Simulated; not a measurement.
# S2Lu2Se2, PBE with spin-orbit coupling: a self-consistent calculation at fixed positions

Program: an electronic-structure code (development build), plane waves with its own PAW datasets. The cell is a known structure type with other elements put in, at an estimated volume. It was generated, and needn't be a real material.

## Input

Lengths are in Å, energies in eV and positions fractional. Keys for the starting density, mixing and convergence are left out.

```yaml
crystal:
  lattice:
    - [4.349543, 0.0, 0.0]
    - [-2.174771, 3.76682, 0.0]
    - [-2.174771, 1.255607, 8.984127]
  atoms:
    - { symbol: S, position: [0.3911, 0.6089, 0.1733] }
    - { symbol: S, position: [0.6089, 0.3911, 0.8267] }
    - { symbol: Lu, position: [0.5, 0.5, 0.5] }
    - { symbol: Se, position: [0.1673, 0.8327, 0.5019] }
    - { symbol: Se, position: [0.8327, 0.1673, 0.4981] }
    - { symbol: Lu, position: [0.0, 0.0, 0.0] }
kpoints:
  mp_grid: { grid: [5, 5, 2], shift: [0.5, 0.5, 0.5] }
magnetization:
  noncollinear: true
  spin_orbit: true
scf:
  occupations: { method: fermi_dirac }
hamiltonian:
  pseudopotentials: { kind: paw_fr }
  xc: pbe
basis:
  ecutwfc: 420
```

## Result

- Free energy: -42245.8428 eV per cell, -7040.9738 eV per atom (its zero depends on the PAW datasets)
- Energy extrapolated to zero smearing: -42245.8143 eV per cell
- Valence electrons: 94
- k-points at the start of the run: 15
- Spin: spinor wavefunctions, with every site's spin moment under 0.01 μB

Electrons near each atom are the smooth valence density's integral over a sphere (radii in Å: S 1.32, Lu 1.40, Se 1.40). The spheres may overlap, only waves up to 11 Å⁻¹ are summed, and the values aren't ionic charges.

| Atom | Electrons |
|---|---|
| S 1 | 5.24 |
| S 2 | 5.24 |
| Lu 3 | 23.57 |
| Se 4 | 15.56 |
| Se 5 | 15.56 |
| Lu 6 | 22.52 |

Long-wave Fourier components of the smooth valence density, as its integral over the cell times exp(-iG·r), in electrons:

| h k l | d, Å | Re | Im |
|---|---|---|---|
| 0 0 1 | 8.984 | -25.3 | 0.00 |
| 0 0 2 | 4.492 | 62.5 | 0.00 |
| 0 1 0 | 3.731 | 6.40 | 0.00 |
| 1 0 0 | 3.731 | 6.40 | 0.00 |
| 1 -1 -1 | 3.731 | 6.38 | 0.00 |
| 0 1 1 | 3.628 | 26.8 | 0.00 |
| 1 0 -1 | 3.628 | 26.8 | 0.00 |
| 1 -1 0 | 3.628 | 26.8 | 0.00 |
| 0 1 -1 | 3.288 | 19.2 | 0.00 |
| 1 0 1 | 3.288 | 19.2 | 0.00 |
| 1 -1 -2 | 3.288 | 19.2 | 0.00 |
| 0 1 2 | 3.088 | 16.7 | 0.00 |
| 1 -1 1 | 3.088 | 16.7 | 0.00 |
| 1 0 -2 | 3.088 | 16.7 | 0.00 |

This state isn't known to be the ground state.
